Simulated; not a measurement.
# TlHgN3O6, a composed functional: a self-consistent calculation at fixed positions

Program: an electronic-structure code (development build), plane waves with its own PAW datasets. The cell is disordered. It was generated, and needn't be a real material.

## Input

Lengths are in Å, energies in eV and positions fractional. Keys for the starting density, mixing and convergence are left out.

```yaml
crystal:
  lattice:
    - [6.038638, -0.855668, 0.654854]
    - [-0.294441, 4.463888, 1.115285]
    - [-1.566905, 0.00767, 5.857482]
  atoms:
    - { symbol: Tl, position: [0.187356, 0.792577, 0.485072] }
    - { symbol: Hg, position: [0.374075, 0.141562, 0.975172] }
    - { symbol: "N", position: [0.902421, 0.214495, 0.492666] }
    - { symbol: "N", position: [0.809653, 0.035311, 0.111198] }
    - { symbol: "N", position: [0.558574, 0.732239, 0.829057] }
    - { symbol: O, position: [0.965771, 0.497339, 0.142579] }
    - { symbol: O, position: [0.56623, 0.228428, 0.587] }
    - { symbol: O, position: [0.644266, 0.830437, 0.436923] }
    - { symbol: O, position: [0.968998, 0.867672, 0.836799] }
    - { symbol: O, position: [0.423131, 0.573296, 0.214845] }
    - { symbol: O, position: [0.979268, 0.348992, 0.826008] }
kpoints:
  mp_grid: { grid: [3, 4, 3], shift: [0.5, 0.5, 0.0] }
magnetization:
  spin_polarized: false
scf:
  occupations: { method: methfessel_paxton, width: 0.014 }
  lower_state_search: "off"
hamiltonian:
  pseudopotentials: { kind: paw }
  xc: { exchange: { rpw86: 0.29, pbe: 0.71 }, correlation: pbe }
basis:
  ecutwfc: 420
```

## Result

- Free energy: -29836.1411 eV per cell, -2712.3765 eV per atom (its zero depends on the PAW datasets)
- Energy extrapolated to zero smearing: -29836.1411 eV per cell
- Valence electrons: 84
- k-points at the start of the run: 18
- Spin: not polarised

Electrons near each atom are the smooth valence density's integral over a sphere (radii in Å: Tl 1.40, Hg 1.40, N 1.02, O 0.95). The spheres may overlap, only waves up to 11 Å⁻¹ are summed, and the values aren't ionic charges.

| Atom | Electrons |
|---|---|
| Tl 1 | 11.01 |
| Hg 2 | 18.22 |
| N 3 | 4.03 |
| N 4 | 4.00 |
| N 5 | 4.04 |
| O 6 | 5.15 |
| O 7 | 5.15 |
| O 8 | 5.14 |
| O 9 | 5.15 |
| O 10 | 5.19 |
| O 11 | 5.17 |

Long-wave Fourier components of the smooth valence density, as its integral over the cell times exp(-iG·r), in electrons:

| h k l | d, Å | Re | Im |
|---|---|---|---|
| 1 0 0 | 6.003 | -4.17 | -6.96 |
| 0 0 1 | 5.831 | 7.86 | 3.16 |
| 1 0 -1 | 4.442 | -4.00 | -7.54 |
| 0 1 0 | 4.418 | 10.5 | -2.73 |
| 0 1 1 | 3.995 | 7.67 | -7.89 |
| 1 0 1 | 3.964 | -4.23 | -3.93 |
| 1 -1 0 | 3.823 | -6.19 | -5.46 |
| 1 -1 -1 | 3.692 | 1.62 | -9.49 |
| 1 1 0 | 3.342 | -5.21 | 2.13 |
| 0 1 -1 | 3.185 | -2.89 | -18.0 |
| 1 1 1 | 3.050 | -17.8 | -3.45 |
| 2 0 0 | 3.002 | 12.3 | 11.2 |
| 0 0 2 | 2.915 | 15.7 | 5.35 |
| 1 -1 1 | 2.860 | 13.9 | -6.02 |

This state isn't known to be the ground state.
